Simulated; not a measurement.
# Pt4Zr4B4, a composed functional: a self-consistent calculation at fixed positions

Program: an electronic-structure code (development build), plane waves with its own PAW datasets. The cell is a known structure type with other elements put in, at an estimated volume, with no exact symmetry. It was generated, and needn't be a real material.

## Input

Lengths are in Å, energies in eV and positions fractional. Keys for the starting density, mixing and convergence are left out.

```yaml
crystal:
  lattice:
    - [6.26648155, 0.04017466, 0.00934003]
    - [0.02376139, 3.69898511, 0.06096688]
    - [0.01067403, 0.11780948, 7.19769621]
  atoms:
    - { symbol: Pt, position: [0.150822, 0.250037, 0.056626] }
    - { symbol: Pt, position: [0.373081, 0.781316, 0.549806] }
    - { symbol: Pt, position: [0.665386, 0.263698, 0.424378] }
    - { symbol: Pt, position: [0.86783, 0.758954, 0.94406] }
    - { symbol: Zr, position: [0.031303, 0.225114, 0.682943] }
    - { symbol: Zr, position: [0.466554, 0.722285, 0.166273] }
    - { symbol: Zr, position: [0.54124, 0.28963, 0.824761] }
    - { symbol: Zr, position: [0.981038, 0.702273, 0.338598] }
    - { symbol: B, position: [0.277735, 0.248297, 0.365742] }
    - { symbol: B, position: [0.236188, 0.737235, 0.867184] }
    - { symbol: B, position: [0.783096, 0.266269, 0.13669] }
    - { symbol: B, position: [0.761957, 0.696458, 0.626276] }
kpoints:
  mp_grid: { grid: [3, 5, 3], shift: [0.5, 0.0, 0.0] }
magnetization:
  spin_polarized: false
scf:
  occupations: { method: cold, width: 0.075 }
  lower_state_search: "off"
hamiltonian:
  pseudopotentials: { kind: paw }
  xc: { exchange: r2scan, correlation: pbe }
basis:
  ecutwfc: 500
```

## Result

- Free energy: -67552.4211 eV per cell, -5629.3684 eV per atom (its zero depends on the PAW datasets)
- Energy extrapolated to zero smearing: -67552.4222 eV per cell
- Valence electrons: 132
- k-points at the start of the run: 23
- Spin: not polarised

Electrons near each atom are the smooth valence density's integral over a sphere (radii in Å: Pt 1.40, Zr 1.40, B 1.15). The spheres may overlap, only waves up to 11 Å⁻¹ are summed, and the values aren't ionic charges.

| Atom | Electrons |
|---|---|
| Pt 1 | 17.37 |
| Pt 2 | 17.27 |
| Pt 3 | 17.37 |
| Pt 4 | 17.35 |
| Zr 5 | 10.17 |
| Zr 6 | 10.14 |
| Zr 7 | 10.09 |
| Zr 8 | 10.19 |
| B 9 | 2.81 |
| B 10 | 2.81 |
| B 11 | 2.84 |
| B 12 | 2.83 |

Long-wave Fourier components of the smooth valence density, as its integral over the cell times exp(-iG·r), in electrons:

| h k l | d, Å | Re | Im |
|---|---|---|---|
| 0 0 1 | 7.195 | 0.64 | -1.70 |
| 1 0 0 | 6.266 | 1.63 | 0.85 |
| 1 0 1 | 4.731 | 17.7 | -0.97 |
| 1 0 -1 | 4.719 | 17.6 | -3.35 |
| 0 1 0 | 3.697 | -2.96 | -0.35 |
| 0 0 2 | 3.597 | 20.3 | 3.44 |
| 0 1 1 | 3.333 | -0.50 | 2.40 |
| 0 1 -1 | 3.245 | -1.76 | -4.00 |
| 1 1 0 | 3.202 | 2.13 | -4.33 |
| 1 -1 0 | 3.167 | -0.13 | -1.99 |
| 2 0 0 | 3.133 | 6.68 | 1.68 |
| 1 0 2 | 3.123 | -21.4 | 0.19 |
| 1 0 -2 | 3.116 | 23.0 | -2.65 |
| 1 1 1 | 2.958 | -21.7 | 5.21 |

This state isn't known to be the ground state.
